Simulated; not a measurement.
# C3Mo2Ho2, r2SCAN: a self-consistent calculation at fixed positions

Program: an electronic-structure code (development build), plane waves with its own PAW datasets. The cell is strained, with displaced atoms. It was generated, and needn't be a real material.

## Input

Lengths are in Å, energies in eV and positions fractional. Keys for the starting density, mixing and convergence are left out.

```yaml
crystal:
  lattice:
    - [-0.00231, 3.316941, -0.005117]
    - [5.798641, -1.662512, -0.003005]
    - [2.085609, 0.006662, -5.256266]
  atoms:
    - { symbol: C, position: [0.787193, 0.514153, 0.761649] }
    - { symbol: C, position: [0.307454, 0.559466, 0.251583] }
    - { symbol: C, position: [0.993291, 0.017117, 0.972986] }
    - { symbol: Mo, position: [0.123787, 0.293717, 0.680711] }
    - { symbol: Mo, position: [0.855179, 0.702335, 0.33341] }
    - { symbol: Ho, position: [0.429404, 0.752578, 0.783827] }
    - { symbol: Ho, position: [0.578173, 0.20502, 0.15917] }
kpoints:
  mp_grid: { grid: [6, 4, 4], shift: [0.0, 0.0, 0.0] }
magnetization:
  spin_polarized: false
scf:
  occupations: { method: fermi_dirac }
  lower_state_search: standard
hamiltonian:
  pseudopotentials: { kind: paw }
  xc: r2scan
basis:
  ecutwfc: 500
```

## Result

- Free energy: -33346.5236 eV per cell, -4763.7891 eV per atom (its zero depends on the PAW datasets)
- Valence electrons: 82
- Spin: not polarised

Electrons near each atom are the smooth valence density's integral over a sphere (radii in Å: C 1.06, Mo 1.40, Ho 1.40). The spheres may overlap, only waves up to 11 Å⁻¹ are summed, and the values aren't ionic charges.

| Atom | Electrons |
|---|---|
| C 1 | 4.02 |
| C 2 | 3.96 |
| C 3 | 4.05 |
| Mo 4 | 13.13 |
| Mo 5 | 13.13 |
| Ho 6 | 19.28 |
| Ho 7 | 19.11 |

Long-wave Fourier components of the smooth valence density, as the integral over the cell of the density times exp(-iG·r), in electrons:

| h k l | d, Å | Re | Im |
|---|---|---|---|
| 0 1 0 | 5.387 | -4.42 | 1.83 |
| 0 0 1 | 5.254 | 6.57 | 3.53 |
| 0 1 1 | 4.737 | -2.86 | -9.78 |
| 0 1 -1 | 3.214 | 17.2 | -2.47 |
| 1 -1 0 | 3.172 | -5.25 | 3.39 |
| 1 0 0 | 3.168 | -12.0 | 1.60 |
| 0 2 1 | 2.865 | -15.1 | -6.79 |
| 1 0 1 | 2.858 | 5.04 | 2.43 |
| 1 -1 -1 | 2.853 | 18.2 | -3.80 |
| 0 1 2 | 2.805 | -20.6 | -9.99 |
| 0 2 0 | 2.693 | -28.7 | -8.95 |
| 0 0 2 | 2.627 | -26.0 | -4.22 |
| 1 -1 1 | 2.597 | -30.8 | -0.43 |
| 1 0 -1 | 2.588 | -24.7 | 0.95 |

This state isn't known to be the ground state. Spin polarisation was switched off, and a magnetic state may lie much lower.
